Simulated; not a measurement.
# B2Os3Lu, r2SCAN with spin-orbit coupling: a self-consistent calculation at fixed positions

Program: an electronic-structure code (development build), plane waves with its own PAW datasets. The cell is strained, with displaced atoms. It was generated, and needn't be a real material.

## Input

Lengths are in Å, energies in eV and positions fractional. Keys for the starting density, mixing and convergence are left out.

```yaml
crystal:
  lattice:
    - [5.450728, 0.066353, -0.09294]
    - [-2.6679, 4.569603, 0.054727]
    - [-0.052203, 0.005355, 2.938184]
  atoms:
    - { symbol: B, position: [0.347445, 0.667159, 0.004444] }
    - { symbol: B, position: [0.665089, 0.333192, 0.004223] }
    - { symbol: Os, position: [0.49783, 0.998399, 0.487503], spin: 2, spin_axis: [-0.01776, 0.00182, 0.99984] }
    - { symbol: Os, position: [0.502941, 0.488184, 0.507669], spin: 2, spin_axis: [-0.01776, 0.00182, 0.99984] }
    - { symbol: Os, position: [0.98539, 0.488095, 0.487753], spin: 2, spin_axis: [-0.01776, 0.00182, 0.99984] }
    - { symbol: Lu, position: [0.996676, 0.002162, 0.99743] }
kpoints:
  mp_grid: { grid: [4, 4, 6], shift: [0.0, 0.5, 0.5] }
magnetization:
  noncollinear: true
  spin_orbit: true
scf:
  occupations: { method: fermi_dirac }
hamiltonian:
  pseudopotentials: { kind: paw_fr }
  xc: r2scan
basis:
  ecutwfc: 500
```

## Result

- Free energy: -49152.4517 eV per cell, -8192.0753 eV per atom (its zero depends on the PAW datasets)
- Energy extrapolated to zero smearing: -49152.4047 eV per cell
- Valence electrons: 79
- k-points at the start of the run: 96
- Spin: spinor wavefunctions, with every site's spin moment under 0.01 μB

Electrons near each atom are the smooth valence density's integral over a sphere (radii in Å: B 1.15, Os 1.40, Lu 1.40). The spheres may overlap, only waves up to 11 Å⁻¹ are summed, and the values aren't ionic charges.

| Atom | Electrons |
|---|---|
| B 1 | 3.49 |
| B 2 | 3.80 |
| Os 3 | 15.55 |
| Os 4 | 15.58 |
| Os 5 | 15.42 |
| Lu 6 | 23.07 |

Long-wave Fourier components of the smooth valence density, as its integral over the cell times exp(-iG·r), in electrons:

| h k l | d, Å | Re | Im |
|---|---|---|---|
| 1 0 0 | 4.739 | 6.02 | 1.77 |
| 1 -1 0 | 4.638 | 6.38 | -0.63 |
| 0 1 0 | 4.602 | 6.35 | -2.03 |
| 0 0 1 | 2.937 | -6.93 | -0.77 |
| 2 -1 0 | 2.724 | 10.3 | 0.86 |
| 1 1 0 | 2.702 | 10.3 | -1.12 |
| 1 -2 0 | 2.645 | 10.1 | 1.62 |
| 1 0 -1 | 2.529 | 21.6 | -0.28 |
| 1 -1 -1 | 2.518 | 21.7 | -0.41 |
| 0 1 1 | 2.480 | 21.3 | 0.71 |
| 0 1 -1 | 2.471 | 21.2 | 0.88 |
| 1 0 1 | 2.466 | 21.2 | -0.39 |
| 1 -1 1 | 2.446 | 21.1 | 3.08 |
| 2 0 0 | 2.370 | 34.0 | 1.85 |

This state isn't known to be the ground state.
